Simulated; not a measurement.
# O4Na2Cu2, r2SCAN: a self-consistent calculation at fixed positions

Program: an electronic-structure code (development build), plane waves with its own PAW datasets. The cell matches entry 1527508 of the Crystallography Open Database, at 1.001 times its volume per atom. It carries a charge of +2 e.

## Input

Lengths are in Å, energies in eV and positions fractional. Keys for the starting density, mixing and convergence are left out.

```yaml
crystal:
  lattice:
    - [2.74887418, 0.0, 0.0]
    - [-8.24734278, 10.49557775, 0.0]
    - [-1.37591756, -0.03358068, 3.17786061]
  atoms:
    - { symbol: O, position: [0.805, 0.115, 0.92] }
    - { symbol: O, position: [0.805, 0.615, 0.92] }
    - { symbol: O, position: [0.195, 0.385, 0.08] }
    - { symbol: O, position: [0.195, 0.885, 0.08] }
    - { symbol: Na, position: [0.5, 0.25, 0.5] }
    - { symbol: Na, position: [0.5, 0.75, 0.5] }
    - { symbol: Cu, position: [0.0, 0.0, 0.0] }
    - { symbol: Cu, position: [0.0, 0.5, 0.0] }
kpoints:
  mp_grid: { grid: [9, 2, 6], shift: [0.5, 0.0, 0.0] }
magnetization:
  spin_polarized: true
scf:
  occupations: { method: fermi_dirac }
hamiltonian:
  pseudopotentials: { kind: paw }
  xc: r2scan
total_charge: 2
basis:
  ecutwfc: 500
```

## Result

- Free energy: -18524.6015 eV per cell, -2315.5752 eV per atom (its zero depends on the PAW datasets)
- Energy extrapolated to zero smearing: -18524.5516 eV per cell
- Valence electrons: 78
- k-points at the start of the run: 56
- Spin: collinear
- Total spin moment of the cell: about 2.0 μB

Electrons near each atom are the smooth valence density's integral over a sphere (radii in Å: O 0.95, Na 1.40, Cu 1.40). The spheres may overlap, only waves up to 11 Å⁻¹ are summed, and the values aren't ionic charges. The spin moments are the program's own, from other spheres that don't overlap.

| Atom | Electrons | Spin moment, μB |
|---|---|---|
| O 1 | 5.48 | 0.34 |
| O 2 | 5.48 | 0.34 |
| O 3 | 5.48 | 0.34 |
| O 4 | 5.48 | 0.34 |
| Na 5 | 8.34 | 0.00 |
| Na 6 | 8.34 | 0.00 |
| Cu 7 | 19.45 | 0.24 |
| Cu 8 | 19.45 | 0.24 |

Long-wave Fourier components of the smooth valence density, as the integral over the cell of the density times exp(-iG·r), in electrons:

| h k l | d, Å | Re | Im |
|---|---|---|---|
| 0 2 0 | 5.247 | 20.8 | 0.00 |
| 0 0 1 | 3.178 | 31.6 | 0.00 |
| 0 2 -1 | 2.731 | 34.1 | 0.00 |
| 0 2 1 | 2.706 | 49.6 | 0.00 |
| 0 4 0 | 2.624 | 24.1 | 0.00 |
| 1 -2 -1 | 2.456 | 5.27 | 0.00 |
| 1 -4 0 | 2.455 | 5.27 | 0.00 |
| 1 -4 -1 | 2.451 | 24.8 | 0.00 |
| 1 -2 0 | 2.450 | 24.8 | 0.00 |
| 1 0 -1 | 2.051 | 43.1 | 0.00 |
| 1 -6 0 | 2.050 | 43.1 | 0.00 |
| 1 -6 -1 | 2.043 | 16.2 | 0.00 |
| 1 0 0 | 2.042 | 16.2 | 0.00 |
| 0 4 -1 | 2.034 | 0.48 | 0.00 |

This state isn't known to be the ground state.
